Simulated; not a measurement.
# O12Sr4Cu2Te2, PBE: a self-consistent calculation at fixed positions

Program: an electronic-structure code (development build), plane waves with its own PAW datasets. The cell is a slab in vacuum. It was generated, and needn't be a real material.

## Input

Lengths are in Å, energies in eV and positions fractional. Keys for the starting density, mixing and convergence are left out.

```yaml
crystal:
  lattice:
    - [5.808802, 0.0, 0.0]
    - [2.622992, 4.817417, 0.0]
    - [0.0, 0.0, 26.78755615]
  atoms:
    - { symbol: O, position: [0.908247, 0.959747, 0.48355311] }
    - { symbol: O, position: [0.492909, 0.66158, 0.65289777] }
    - { symbol: O, position: [0.620154, 0.186643, 0.39709148] }
    - { symbol: O, position: [0.219336, 0.887451, 0.56958758] }
    - { symbol: O, position: [0.578812, 0.706278, 0.37978285] }
    - { symbol: O, position: [0.159591, 0.408395, 0.55214809] }
    - { symbol: O, position: [0.86634, 0.479036, 0.4650593] }
    - { symbol: O, position: [0.45191, 0.191624, 0.63977103] }
    - { symbol: O, position: [0.354711, 0.027929, 0.47855723] }
    - { symbol: O, position: [0.925646, 0.738442, 0.64755621] }
    - { symbol: O, position: [0.153853, 0.621485, 0.38310548] }
    - { symbol: O, position: [0.724114, 0.337779, 0.55580981] }
    - { symbol: Sr, position: [0.390383, 0.502179, 0.47385353] }
    - { symbol: Sr, position: [0.964801, 0.218554, 0.64589201] }
    - { symbol: Sr, position: [0.092159, 0.157267, 0.38693099] }
    - { symbol: Sr, position: [0.674653, 0.860466, 0.5614987] }
    - { symbol: Cu, position: [0.742392, 0.828138, 0.43153588] }
    - { symbol: Cu, position: [0.330986, 0.536642, 0.60084268] }
    - { symbol: Te, position: [0.44628, 0.477408, 0.34710223] }
    - { symbol: Te, position: [0.028772, 0.18396, 0.51824196] }
kpoints:
  mp_grid: { grid: [4, 4, 1], shift: [0.0, 0.5, 0.0] }
magnetization:
  spin_polarized: false
scf:
  occupations: { method: fermi_dirac }
hamiltonian:
  pseudopotentials: { kind: paw }
  xc: pbe
basis:
  ecutwfc: 420
```

## Result

- Free energy: -48194.2431 eV per cell, -2409.7122 eV per atom (its zero depends on the PAW datasets)
- Energy extrapolated to zero smearing: -48194.0987 eV per cell
- Valence electrons: 182
- k-points at the start of the run: 8
- Spin: not polarised

Electrons near each atom are the smooth valence density's integral over a sphere (radii in Å: O 0.95, Sr 1.40, Cu 1.40, Te 1.40). The spheres may overlap, only waves up to 11 Å⁻¹ are summed, and the values aren't ionic charges.

| Atom | Electrons |
|---|---|
| O 1 | 5.74 |
| O 2 | 5.36 |
| O 3 | 5.70 |
| O 4 | 5.71 |
| O 5 | 5.66 |
| O 6 | 5.72 |
| O 7 | 5.71 |
| O 8 | 5.39 |
| O 9 | 5.69 |
| O 10 | 5.34 |
| O 11 | 5.79 |
| O 12 | 5.77 |
| Sr 13 | 8.02 |
| Sr 14 | 7.96 |
| Sr 15 | 7.99 |
| Sr 16 | 8.04 |
| Cu 17 | 18.95 |
| Cu 18 | 18.95 |
| Te 19 | 14.89 |
| Te 20 | 15.23 |

Long-wave Fourier components of the smooth valence density, as its integral over the cell times exp(-iG·r), in electrons:

| h k l | d, Å | Re | Im |
|---|---|---|---|
| 0 0 1 | 26.788 | -149 | 2.16 |
| 0 0 2 | 13.394 | 70.0 | -2.36 |
| 0 0 3 | 8.929 | 5.12 | 0.25 |
| 0 0 4 | 6.697 | -39.1 | 2.44 |
| 0 0 5 | 5.357 | 29.2 | -3.25 |
| 1 0 0 | 5.102 | -8.25 | -4.09 |
| 1 0 1 | 5.011 | 10.7 | 8.54 |
| 1 0 -1 | 5.011 | -6.91 | -5.97 |
| 1 1 0 | 4.845 | 10.7 | 8.43 |
| 0 1 0 | 4.817 | -15.7 | 3.36 |
| 1 1 1 | 4.768 | -2.49 | -2.22 |
| 1 1 -1 | 4.768 | -7.23 | -7.46 |
| 1 0 2 | 4.768 | -6.15 | -2.30 |
| 1 0 -2 | 4.768 | 30.3 | 12.3 |

This state isn't known to be the ground state.
